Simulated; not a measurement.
# C2N2S2, a composed functional: a self-consistent calculation at fixed positions

Program: an electronic-structure code (development build), plane waves with its own PAW datasets. The cell is a crystal's, with a point defect. It was generated, and needn't be a real material.

## Input

Lengths are in Å, energies in eV and positions fractional. Keys for the starting density, mixing and convergence are left out.

```yaml
crystal:
  lattice:
    - [0.04971, 3.756052, 0.07696]
    - [5.267222, -1.80742, -0.034455]
    - [1.588937, -0.10125, -6.086191]
  atoms:
    - { symbol: C, position: [0.783407, 0.506972, 0.765757] }
    - { symbol: C, position: [0.252209, 0.506972, 0.218824] }
    - { symbol: "N", position: [0.825, 0.702978, 0.825171] }
    - { symbol: "N", position: [0.105883, 0.263384, 0.18095] }
    - { symbol: S, position: [0.619962, 0.235769, 0.72359] }
    - { symbol: S, position: [0.374925, 0.762109, 0.257502] }
kpoints:
  mp_grid: { grid: [5, 4, 3], shift: [0.0, 0.0, 0.5] }
magnetization:
  spin_polarized: false
scf:
  occupations: { method: gaussian, width: 0.2372 }
  lower_state_search: "off"
hamiltonian:
  pseudopotentials: { kind: paw }
  xc: { exchange: rpbe, correlation: none }
basis:
  ecutwfc: 420
```

## Result

- Free energy: -3023.3606 eV per cell, -503.8934 eV per atom (its zero depends on the PAW datasets)
- Energy extrapolated to zero smearing: -3023.2459 eV per cell
- Valence electrons: 30
- k-points at the start of the run: 31
- Spin: not polarised

Electrons near each atom are the smooth valence density's integral over a sphere (radii in Å: C 1.06, N 1.02, S 1.32). The spheres may overlap, only waves up to 11 Å⁻¹ are summed, and the values aren't ionic charges.

| Atom | Electrons |
|---|---|
| C 1 | 4.93 |
| C 2 | 4.61 |
| N 3 | 5.12 |
| N 4 | 4.74 |
| S 5 | 5.67 |
| S 6 | 5.91 |

Long-wave Fourier components of the smooth valence density, as the integral over the cell of the density times exp(-iG·r), in electrons:

| h k l | d, Å | Re | Im |
|---|---|---|---|
| 0 0 1 | 6.084 | 4.00 | -0.05 |
| 0 1 0 | 5.119 | -7.22 | 0.10 |
| 0 1 1 | 4.520 | -0.97 | -0.12 |
| 1 0 0 | 3.565 | 0.59 | 0.98 |
| 0 1 -1 | 3.505 | -1.12 | 1.18 |
| 1 -1 0 | 3.483 | -0.42 | 0.50 |
| 1 -1 -1 | 3.198 | -10.8 | 0.25 |
| 1 0 1 | 3.144 | -10.7 | -0.48 |
| 0 0 2 | 3.042 | -13.4 | -0.78 |
| 1 0 -1 | 3.012 | 14.7 | 0.63 |
| 0 1 2 | 2.965 | -1.46 | -0.32 |
| 1 -1 1 | 2.873 | 13.8 | 0.77 |
| 0 2 1 | 2.606 | 0.88 | -0.10 |
| 1 1 0 | 2.571 | -2.47 | -1.44 |

This state isn't known to be the ground state.
